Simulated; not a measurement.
# SiCs2F6, PBE: a self-consistent calculation at fixed positions

Program: an electronic-structure code (development build), plane waves with its own PAW datasets. The cell is strained, with displaced atoms. It was generated, and needn't be a real material.

## Input

Lengths are in Å, energies in eV and positions fractional. Keys for the starting density, mixing and convergence are left out.

```yaml
crystal:
  lattice:
    - [-0.002954, 4.364907, 4.377492]
    - [4.342428, 0.008524, 4.366015]
    - [4.342844, 4.353845, 0.008108]
  atoms:
    - { symbol: Si, position: [0.980618, 0.995482, 0.031432] }
    - { symbol: Cs, position: [0.257792, 0.207379, 0.249882] }
    - { symbol: Cs, position: [0.794923, 0.715769, 0.751122] }
    - { symbol: F, position: [0.784173, 0.211623, 0.191627] }
    - { symbol: F, position: [0.267129, 0.789185, 0.178664] }
    - { symbol: F, position: [0.165959, 0.782579, 0.81202] }
    - { symbol: F, position: [0.833376, 0.22133, 0.771913] }
    - { symbol: F, position: [0.241506, 0.213467, 0.746586] }
    - { symbol: F, position: [0.772062, 0.782184, 0.194441] }
kpoints:
  mp_grid: { grid: [4, 4, 4], shift: [0.5, 0.0, 0.0] }
magnetization:
  spin_polarized: false
scf:
  occupations: { method: fermi_dirac }
  lower_state_search: "off"
hamiltonian:
  pseudopotentials: { kind: paw }
  xc: pbe
basis:
  ecutwfc: 420
```

## Result

- Free energy: -16836.4087 eV per cell, -1870.7121 eV per atom (its zero depends on the PAW datasets)
- Energy extrapolated to zero smearing: -16836.4087 eV per cell
- Valence electrons: 64
- k-points at the start of the run: 32
- Spin: not polarised

Electrons near each atom are the smooth valence density's integral over a sphere (radii in Å: Si 1.40, Cs 1.40, F 0.96). The spheres may overlap, only waves up to 11 Å⁻¹ are summed, and the values aren't ionic charges.

| Atom | Electrons |
|---|---|
| Si 1 | 5.14 |
| Cs 2 | 6.72 |
| Cs 3 | 6.73 |
| F 4 | 6.78 |
| F 5 | 6.67 |
| F 6 | 6.71 |
| F 7 | 6.74 |
| F 8 | 6.66 |
| F 9 | 6.70 |

Long-wave Fourier components of the smooth valence density, as its integral over the cell times exp(-iG·r), in electrons:

| h k l | d, Å | Re | Im |
|---|---|---|---|
| 1 0 0 | 5.039 | 11.9 | -0.28 |
| 1 1 1 | 5.035 | 8.84 | -0.11 |
| 0 0 1 | 5.022 | 12.7 | 0.75 |
| 0 1 0 | 5.022 | 10.8 | 0.10 |
| 1 1 0 | 4.368 | 3.59 | -2.30 |
| 1 0 1 | 4.355 | 5.69 | 6.97 |
| 0 1 1 | 4.344 | 6.24 | 1.28 |
| 2 1 1 | 3.091 | -1.89 | 6.55 |
| 1 0 -1 | 3.081 | -1.55 | -4.73 |
| 1 2 1 | 3.079 | -2.51 | -4.14 |
| 0 1 -1 | 3.077 | -1.78 | 5.58 |
| 1 -1 0 | 3.076 | -1.17 | -1.45 |
| 1 1 2 | 3.075 | -0.70 | 3.01 |
| 2 1 0 | 2.636 | 1.72 | 0.92 |

This state isn't known to be the ground state.
